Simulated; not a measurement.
# Lu2S4Rb2, RPBE: a self-consistent calculation at fixed positions

Program: an electronic-structure code (development build), plane waves with its own PAW datasets. The cell is strained, with displaced atoms. It was generated, and needn't be a real material.

## Input

Lengths are in Å, energies in eV and positions fractional. Keys for the starting density, mixing and convergence are left out.

```yaml
crystal:
  lattice:
    - [6.132491, 3.582357, 0.124561]
    - [-2.063197, 3.615323, -0.077138]
    - [0.201882, -2.463558, 7.461775]
  atoms:
    - { symbol: Lu, position: [0.207929, 0.745137, 0.492127] }
    - { symbol: Lu, position: [0.731589, 0.202851, 0.521893] }
    - { symbol: S, position: [0.127469, 0.370531, 0.71006] }
    - { symbol: S, position: [0.606948, 0.874497, 0.697072] }
    - { symbol: S, position: [0.382337, 0.145446, 0.324935] }
    - { symbol: S, position: [0.911532, 0.634779, 0.311008] }
    - { symbol: Rb, position: [0.026127, 0.020923, 0.995039] }
    - { symbol: Rb, position: [0.497186, 0.508461, 0.011925] }
kpoints:
  mp_grid: { grid: [3, 5, 3], shift: [0.5, 0.5, 0.5] }
magnetization:
  spin_polarized: false
scf:
  occupations: { method: fermi_dirac }
  lower_state_search: "off"
hamiltonian:
  pseudopotentials: { kind: paw }
  xc: rpbe
basis:
  ecutwfc: 420
```

## Result

- Free energy: -39673.1906 eV per cell, -4959.1488 eV per atom (its zero depends on the PAW datasets)
- Energy extrapolated to zero smearing: -39673.1906 eV per cell
- Valence electrons: 92
- k-points at the start of the run: 23
- Spin: not polarised

Electrons near each atom are the smooth valence density's integral over a sphere (radii in Å: Lu 1.40, S 1.32, Rb 1.40). The spheres may overlap, only waves up to 11 Å⁻¹ are summed, and the values aren't ionic charges.

| Atom | Electrons |
|---|---|
| Lu 1 | 22.89 |
| Lu 2 | 22.77 |
| S 3 | 5.39 |
| S 4 | 5.43 |
| S 5 | 5.39 |
| S 6 | 5.47 |
| Rb 7 | 7.51 |
| Rb 8 | 7.50 |

Long-wave Fourier components of the smooth valence density, as its integral over the cell times exp(-iG·r), in electrons:

| h k l | d, Å | Re | Im |
|---|---|---|---|
| 0 0 1 | 7.436 | -38.1 | 2.22 |
| 1 0 0 | 7.050 | 3.38 | -2.07 |
| 1 0 -1 | 5.460 | 1.24 | -0.39 |
| 1 0 1 | 4.830 | -6.56 | -1.96 |
| 0 1 -1 | 4.047 | -9.23 | -3.08 |
| 0 1 0 | 3.967 | 4.99 | 0.19 |
| 0 0 2 | 3.718 | 36.8 | -2.26 |
| 1 1 -1 | 3.569 | -21.2 | -15.8 |
| 2 0 0 | 3.525 | -21.8 | -15.4 |
| 1 -1 0 | 3.499 | -26.9 | -0.75 |
| 1 0 -2 | 3.468 | -5.39 | -3.07 |
| 1 -1 1 | 3.454 | 32.7 | 0.27 |
| 1 1 0 | 3.417 | 30.8 | 12.3 |
| 2 0 -1 | 3.347 | 29.8 | 14.2 |

This state isn't known to be the ground state.
